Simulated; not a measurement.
# N6Cl4V2Sn4, PBE: a self-consistent calculation at fixed positions

Program: an electronic-structure code (development build), plane waves with its own PAW datasets. The cell is a known structure type with other elements put in, then strained and with its atoms displaced. It was generated, and needn't be a real material.

## Input

Lengths are in Å, energies in eV and positions fractional. Keys for the starting density, mixing and convergence are left out.

```yaml
crystal:
  lattice:
    - [6.290859, 0.146743, 0.09704]
    - [-0.833389, 6.944819, 0.04419]
    - [-1.316933, -0.879978, 7.991882]
  atoms:
    - { symbol: "N", position: [0.938202, 0.073608, 0.865951] }
    - { symbol: "N", position: [0.063141, 0.920043, 0.137104] }
    - { symbol: "N", position: [0.348788, 0.318967, 0.852841] }
    - { symbol: "N", position: [0.660451, 0.694427, 0.160172] }
    - { symbol: Cl, position: [0.37187, 0.881415, 0.819152] }
    - { symbol: Cl, position: [0.626734, 0.12857, 0.177053] }
    - { symbol: V, position: [0.244959, 0.15446, 0.992698], spin: 2.0 }
    - { symbol: V, position: [0.75524, 0.846608, 0.022478], spin: 2.0 }
    - { symbol: Sn, position: [0.263609, 0.37131, 0.66149] }
    - { symbol: Sn, position: [0.745003, 0.620588, 0.341943] }
    - { symbol: "N", position: [0.997228, 0.280199, 0.578821] }
    - { symbol: "N", position: [0.009419, 0.732851, 0.424186] }
    - { symbol: Cl, position: [0.198225, 0.366552, 0.196919] }
    - { symbol: Cl, position: [0.806358, 0.624187, 0.805851] }
    - { symbol: Sn, position: [0.809281, 0.130739, 0.673529] }
    - { symbol: Sn, position: [0.183726, 0.873782, 0.324881] }
kpoints:
  mp_grid: { grid: [3, 3, 3], shift: [0.5, 0.0, 0.0] }
magnetization:
  spin_polarized: true
scf:
  occupations: { method: methfessel_paxton, width: 0.171 }
hamiltonian:
  pseudopotentials: { kind: paw }
  xc: pbe
basis:
  ecutwfc: 420
```

## Result

- Free energy: -36528.6033 eV per cell, -2283.0377 eV per atom (its zero depends on the PAW datasets)
- Energy extrapolated to zero smearing: -36528.6035 eV per cell
- Valence electrons: 140
- k-points at the start of the run: 14
- Spin: collinear, with every site's spin moment under 0.01 μB

Electrons near each atom are the smooth valence density's integral over a sphere (radii in Å: N 1.02, Cl 1.28, V 1.40, Sn 1.40). The spheres may overlap, only waves up to 11 Å⁻¹ are summed, and the values aren't ionic charges.

| Atom | Electrons |
|---|---|
| N 1 | 4.95 |
| N 2 | 5.10 |
| N 3 | 5.18 |
| N 4 | 5.30 |
| Cl 5 | 6.16 |
| Cl 6 | 6.17 |
| V 7 | 12.47 |
| V 8 | 12.60 |
| Sn 9 | 13.53 |
| Sn 10 | 13.51 |
| N 11 | 5.18 |
| N 12 | 5.23 |
| Cl 13 | 6.22 |
| Cl 14 | 6.17 |
| Sn 15 | 13.16 |
| Sn 16 | 13.54 |

Long-wave Fourier components of the smooth valence density, as its integral over the cell times exp(-iG·r), in electrons:

| h k l | d, Å | Re | Im |
|---|---|---|---|
| 0 0 1 | 8.018 | 11.7 | -1.15 |
| 0 1 0 | 6.929 | 16.4 | -0.87 |
| 1 0 0 | 6.186 | 17.0 | 0.09 |
| 0 1 -1 | 5.516 | -9.96 | 0.62 |
| 1 0 -1 | 5.321 | -13.3 | 0.49 |
| 0 1 1 | 5.007 | 46.9 | -1.17 |
| 1 -1 0 | 4.888 | 31.8 | -1.84 |
| 1 0 1 | 4.561 | -6.52 | -1.20 |
| 1 1 0 | 4.382 | -16.9 | 0.63 |
| 1 -1 -1 | 4.282 | 45.2 | 1.69 |
| 1 1 -1 | 4.161 | -9.75 | -0.17 |
| 1 -1 1 | 4.074 | -6.14 | -0.93 |
| 0 0 2 | 4.009 | -13.2 | -1.55 |
| 1 0 -2 | 3.637 | -0.14 | -0.79 |

This state isn't known to be the ground state.
